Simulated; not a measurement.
# Nd2Ge4Si2Li, r2SCAN: a self-consistent calculation at fixed positions

Program: an electronic-structure code (development build), plane waves with its own PAW datasets. The cell is a known structure type with other elements put in, at an estimated volume. It was generated, and needn't be a real material.

## Input

Lengths are in Å, energies in eV and positions fractional. Keys for the starting density, mixing and convergence are left out.

```yaml
crystal:
  lattice:
    - [4.12785624, 0.0, 0.0]
    - [2.06392862, -10.48709669, 0.0]
    - [0.0, 0.0, -4.35106475]
  atoms:
    - { symbol: Nd, position: [0.16537, 0.66926, 0.0], spin: 3.0 }
    - { symbol: Nd, position: [0.83463, 0.33074, 0.0], spin: -3.0 }
    - { symbol: Ge, position: [0.05651, 0.88698, 0.5] }
    - { symbol: Ge, position: [0.94349, 0.11302, 0.5] }
    - { symbol: Ge, position: [0.4433, 0.1134, 0.0] }
    - { symbol: Ge, position: [0.5567, 0.8866, 0.0] }
    - { symbol: Si, position: [0.28647, 0.42706, 0.5] }
    - { symbol: Si, position: [0.71353, 0.57294, 0.5] }
    - { symbol: Li, position: [0.0, 0.0, 0.0] }
kpoints:
  mp_grid: { grid: [5, 2, 4], shift: [0.0, 0.5, 0.0] }
magnetization:
  spin_polarized: true
scf:
  occupations: { method: fermi_dirac }
hamiltonian:
  pseudopotentials: { kind: paw }
  xc: r2scan
basis:
  ecutwfc: 500
```

## Result

- Free energy: -33388.3873 eV per cell, -3709.8208 eV per atom (its zero depends on the PAW datasets)
- Energy extrapolated to zero smearing: -33388.3187 eV per cell
- Valence electrons: 95
- k-points at the start of the run: 20 (the crystal's symmetry wasn't imposed)
- Spin: collinear
- Total spin moment of the cell: about 0.0 μB

Electrons near each atom are the smooth valence density's integral over a sphere (radii in Å: Nd 1.40, Ge 1.40, Si 1.40, Li 1.40). The spheres may overlap, only waves up to 11 Å⁻¹ are summed, and the values aren't ionic charges. The spin moments are the program's own, from other spheres that don't overlap.

| Atom | Electrons | Spin moment, μB |
|---|---|---|
| Nd 1 | 11.51 | 3.15 |
| Nd 2 | 11.51 | -3.15 |
| Ge 3 | 12.97 | 0.00 |
| Ge 4 | 12.97 | 0.00 |
| Ge 5 | 13.03 | 0.01 |
| Ge 6 | 13.03 | -0.01 |
| Si 7 | 3.19 | 0.02 |
| Si 8 | 3.19 | -0.02 |
| Li 9 | 3.73 | 0.00 |

Long-wave Fourier components of the smooth valence density, as its integral over the cell times exp(-iG·r), in electrons:

| h k l | d, Å | Re | Im |
|---|---|---|---|
| 0 1 0 | 10.487 | 24.6 | 0.00 |
| 0 2 0 | 5.244 | 1.70 | 0.00 |
| 0 0 1 | 4.351 | 16.6 | 0.00 |
| 1 1 0 | 4.050 | 10.2 | 0.00 |
| 1 0 0 | 4.050 | 10.2 | 0.00 |
| 0 1 1 | 4.019 | -2.77 | 0.00 |
| 0 1 -1 | 4.019 | -2.77 | 0.00 |
| 1 2 0 | 3.554 | -11.3 | 0.00 |
| 1 -1 0 | 3.554 | -11.4 | 0.00 |
| 0 3 0 | 3.496 | -5.60 | 0.00 |
| 0 2 1 | 3.348 | -7.57 | 0.00 |
| 0 2 -1 | 3.348 | -7.57 | 0.00 |
| 1 1 1 | 2.965 | -27.2 | 0.00 |
| 1 1 -1 | 2.965 | -27.2 | 0.00 |

This state isn't known to be the ground state. An open f shell has many self-consistent states, and a run often ends in a higher one.
